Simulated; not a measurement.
# Ta2O7AlLi2, r2SCAN: a self-consistent calculation at fixed positions

Program: an electronic-structure code (development build), plane waves with its own PAW datasets. The cell is disordered. It was generated, and needn't be a real material.

## Input

Lengths are in Å, energies in eV and positions fractional. Keys for the starting density, mixing and convergence are left out.

```yaml
crystal:
  lattice:
    - [5.126781, 0.117197, -0.348283]
    - [0.028113, 5.031506, -0.339959]
    - [-0.458477, -0.896542, 5.062092]
  atoms:
    - { symbol: Ta, position: [0.754183, 0.160008, 0.98521] }
    - { symbol: Ta, position: [0.348464, 0.77012, 0.608723] }
    - { symbol: O, position: [0.333727, 0.372971, 0.994302] }
    - { symbol: O, position: [0.720074, 0.586164, 0.439564] }
    - { symbol: O, position: [0.987505, 0.06717, 0.621631] }
    - { symbol: O, position: [0.651634, 0.401797, 0.648026] }
    - { symbol: O, position: [0.942963, 0.657049, 0.71452] }
    - { symbol: O, position: [0.932327, 0.788727, 0.371074] }
    - { symbol: Al, position: [0.319623, 0.223184, 0.415558] }
    - { symbol: O, position: [0.942431, 0.341112, 0.437615] }
    - { symbol: Li, position: [0.156697, 0.814396, 0.085538] }
    - { symbol: Li, position: [0.613277, 0.685893, 0.077774] }
kpoints:
  mp_grid: { grid: [4, 4, 4], shift: [0.0, 0.5, 0.0] }
magnetization:
  spin_polarized: false
scf:
  occupations: { method: gaussian, width: 0.1981 }
  lower_state_search: "off"
hamiltonian:
  pseudopotentials: { kind: paw }
  xc: r2scan
basis:
  ecutwfc: 500
```

## Result

- Free energy: -24795.3867 eV per cell, -2066.2822 eV per atom (its zero depends on the PAW datasets)
- Energy extrapolated to zero smearing: -24795.3255 eV per cell
- Valence electrons: 77
- k-points at the start of the run: 32
- Spin: not polarised

Electrons near each atom are the smooth valence density's integral over a sphere (radii in Å: Ta 1.40, O 0.95, Al 1.40, Li 1.40). The spheres may overlap, only waves up to 11 Å⁻¹ are summed, and the values aren't ionic charges.

| Atom | Electrons |
|---|---|
| Ta 1 | 10.78 |
| Ta 2 | 11.05 |
| O 3 | 5.49 |
| O 4 | 5.68 |
| O 5 | 5.52 |
| O 6 | 5.67 |
| O 7 | 5.57 |
| O 8 | 5.61 |
| Al 9 | 2.35 |
| O 10 | 5.62 |
| Li 11 | 3.33 |
| Li 12 | 3.42 |

Long-wave Fourier components of the smooth valence density, as its integral over the cell times exp(-iG·r), in electrons:

| h k l | d, Å | Re | Im |
|---|---|---|---|
| 1 0 0 | 5.074 | 6.62 | 11.0 |
| 0 0 1 | 4.949 | -11.3 | 9.56 |
| 0 1 0 | 4.896 | -5.55 | 3.07 |
| 0 1 -1 | 3.987 | 5.74 | -12.0 |
| 1 0 -1 | 3.856 | -9.58 | 0.89 |
| 1 -1 0 | 3.533 | -1.89 | -3.66 |
| 1 1 0 | 3.514 | 12.8 | -2.66 |
| 1 1 -1 | 3.337 | -1.16 | 9.21 |
| 1 0 1 | 3.296 | -6.48 | -3.51 |
| 0 1 1 | 3.128 | 4.46 | -10.3 |
| 1 -1 1 | 2.966 | 0.78 | 2.38 |
| 1 -1 -1 | 2.793 | -0.66 | 10.5 |
| 1 1 1 | 2.549 | 0.43 | 19.3 |
| 2 0 0 | 2.537 | -1.86 | 8.93 |

This state isn't known to be the ground state.
